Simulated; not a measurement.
# S4Nb2Sn2, r2SCAN: a self-consistent calculation at fixed positions

Program: an electronic-structure code (development build), plane waves with its own PAW datasets. The cell is a slab in vacuum. It was generated, and needn't be a real material.

## Input

Lengths are in Å, energies in eV and positions fractional. Keys for the starting density, mixing and convergence are left out.

```yaml
crystal:
  lattice:
    - [3.354394, 0.0, 0.0]
    - [0.078408, -17.582995, 0.0]
    - [0.0, 0.0, 19.22465159]
  atoms:
    - { symbol: S, position: [0.397078, 0.149062, 0.54388174], spin: 0.0 }
    - { symbol: S, position: [0.331546, 0.668298, 0.54312181], spin: 0.0 }
    - { symbol: S, position: [0.42158, 0.344447, 0.55080312], spin: 0.0 }
    - { symbol: S, position: [0.470078, 0.824403, 0.55785935], spin: 0.0 }
    - { symbol: Nb, position: [0.314608, 0.253176, 0.44214065], spin: 1.0 }
    - { symbol: Nb, position: [0.946796, 0.754892, 0.51594411], spin: 1.0 }
    - { symbol: Sn, position: [0.431821, 0.989266, 0.54529459], spin: 0.0 }
    - { symbol: Sn, position: [0.421851, 0.501018, 0.52507638], spin: 0.0 }
kpoints:
  mp_grid: { grid: [5, 1, 1], shift: [0.0, 0.5, 0.0] }
magnetization:
  spin_polarized: true
scf:
  occupations: { method: fermi_dirac }
hamiltonian:
  pseudopotentials: { kind: paw }
  xc: r2scan
efield:
  axis: 3
  dipole_correction: true
basis:
  ecutwfc: 500
```

## Result

- Free energy: -24822.0603 eV per cell, -3102.7575 eV per atom (its zero depends on the PAW datasets)
- Energy extrapolated to zero smearing: -24821.9611 eV per cell
- Valence electrons: 78
- k-points at the start of the run: 3
- Spin: collinear
- Total spin moment of the cell: about 3.5 μB

Electrons near each atom are the smooth valence density's integral over a sphere (radii in Å: S 1.32, Nb 1.40, Sn 1.40). The spheres may overlap, only waves up to 11 Å⁻¹ are summed, and the values aren't ionic charges. The spin moments are the program's own, from other spheres that don't overlap.

| Atom | Electrons | Spin moment, μB |
|---|---|---|
| S 1 | 5.03 | -0.08 |
| S 2 | 5.68 | -0.03 |
| S 3 | 5.04 | -0.04 |
| S 4 | 5.70 | -0.03 |
| Nb 5 | 10.89 | 1.24 |
| Nb 6 | 11.92 | 0.47 |
| Sn 7 | 11.97 | 0.05 |
| Sn 8 | 11.97 | 0.03 |

Long-wave Fourier components of the smooth valence density, as its integral over the cell times exp(-iG·r), in electrons:

| h k l | d, Å | Re | Im |
|---|---|---|---|
| 0 0 1 | 19.225 | -73.8 | 9.99 |
| 0 1 0 | 17.583 | 0.06 | 1.69 |
| 0 1 1 | 12.975 | -5.92 | -0.41 |
| 0 1 -1 | 12.975 | 6.57 | -4.14 |
| 0 0 2 | 9.612 | 62.3 | -18.4 |
| 0 2 0 | 8.791 | -7.84 | 2.29 |
| 0 1 2 | 8.434 | 9.80 | 0.53 |
| 0 1 -2 | 8.434 | -12.6 | 7.08 |
| 0 2 1 | 7.995 | 6.10 | 3.40 |
| 0 2 -1 | 7.995 | 7.79 | -7.36 |
| 0 2 2 | 6.487 | -3.14 | -8.68 |
| 0 2 -2 | 6.487 | -6.03 | 11.0 |
| 0 0 3 | 6.408 | -46.5 | 24.2 |
| 0 1 3 | 6.021 | -11.2 | -1.81 |

This state isn't known to be the ground state.
